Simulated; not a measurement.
# Na4Al2Pb2, r2SCAN with spin-orbit coupling: a self-consistent calculation at fixed positions

Program: an electronic-structure code (development build), plane waves with its own PAW datasets. The cell is a known structure type with other elements put in, at an estimated volume. It was generated, and needn't be a real material.

## Input

Lengths are in Å, energies in eV and positions fractional. Keys for the starting density, mixing and convergence are left out.

```yaml
crystal:
  lattice:
    - [5.15828, 0.0, 0.0]
    - [-2.57914, 4.467202, 0.0]
    - [0.0, 0.0, 10.267098]
  atoms:
    - { symbol: Na, position: [0.3333, 0.6667, 0.5808] }
    - { symbol: Na, position: [0.6666, 0.3333, 0.0808] }
    - { symbol: Na, position: [0.3333, 0.6667, 0.9192] }
    - { symbol: Na, position: [0.6667, 0.3334, 0.4192] }
    - { symbol: Al, position: [0.0, 0.0, 0.25] }
    - { symbol: Al, position: [0.0, 0.0, 0.75] }
    - { symbol: Pb, position: [0.3333, 0.6667, 0.25] }
    - { symbol: Pb, position: [0.6666, 0.3333, 0.75] }
kpoints:
  mp_grid: { grid: [4, 4, 2], shift: [0.0, 0.0, 0.5] }
magnetization:
  noncollinear: true
  spin_orbit: true
scf:
  occupations: { method: fermi_dirac }
hamiltonian:
  pseudopotentials: { kind: paw_fr }
  xc: r2scan
basis:
  ecutwfc: 500
```

## Result

- Free energy: -30809.9691 eV per cell, -3851.2461 eV per atom (its zero depends on the PAW datasets)
- Energy extrapolated to zero smearing: -30809.8863 eV per cell
- Valence electrons: 70
- k-points at the start of the run: 16
- Spin: spinor wavefunctions, with every site's spin moment under 0.01 μB

Electrons near each atom are the smooth valence density's integral over a sphere (radii in Å: Na 1.40, Al 1.40, Pb 1.40). The spheres may overlap, only waves up to 11 Å⁻¹ are summed, and the values aren't ionic charges.

| Atom | Electrons |
|---|---|
| Na 1 | 8.22 |
| Na 2 | 8.22 |
| Na 3 | 8.22 |
| Na 4 | 8.22 |
| Al 5 | 1.74 |
| Al 6 | 1.74 |
| Pb 7 | 12.14 |
| Pb 8 | 12.14 |

Long-wave Fourier components of the smooth valence density, as its integral over the cell times exp(-iG·r), in electrons:

| h k l | d, Å | Re | Im |
|---|---|---|---|
| 0 0 2 | 5.133 | -9.26 | 0.00 |
| 0 1 0 | 4.467 | -22.7 | 0.00 |
| 1 0 0 | 4.467 | -22.7 | -0.01 |
| 1 -1 0 | 4.467 | -22.7 | -0.01 |
| 0 1 1 | 4.096 | 4.60 | 0.00 |
| 0 1 -1 | 4.096 | -4.60 | 0.00 |
| 1 0 1 | 4.096 | -4.60 | -0.01 |
| 1 0 -1 | 4.096 | 4.60 | 0.00 |
| 1 -1 1 | 4.096 | 4.60 | 0.00 |
| 1 -1 -1 | 4.096 | -4.60 | 0.00 |
| 0 1 2 | 3.370 | -0.27 | 0.00 |
| 0 1 -2 | 3.370 | -0.27 | 0.00 |
| 1 0 2 | 3.370 | -0.27 | 0.00 |
| 1 0 -2 | 3.370 | -0.26 | 0.00 |

This state isn't known to be the ground state.
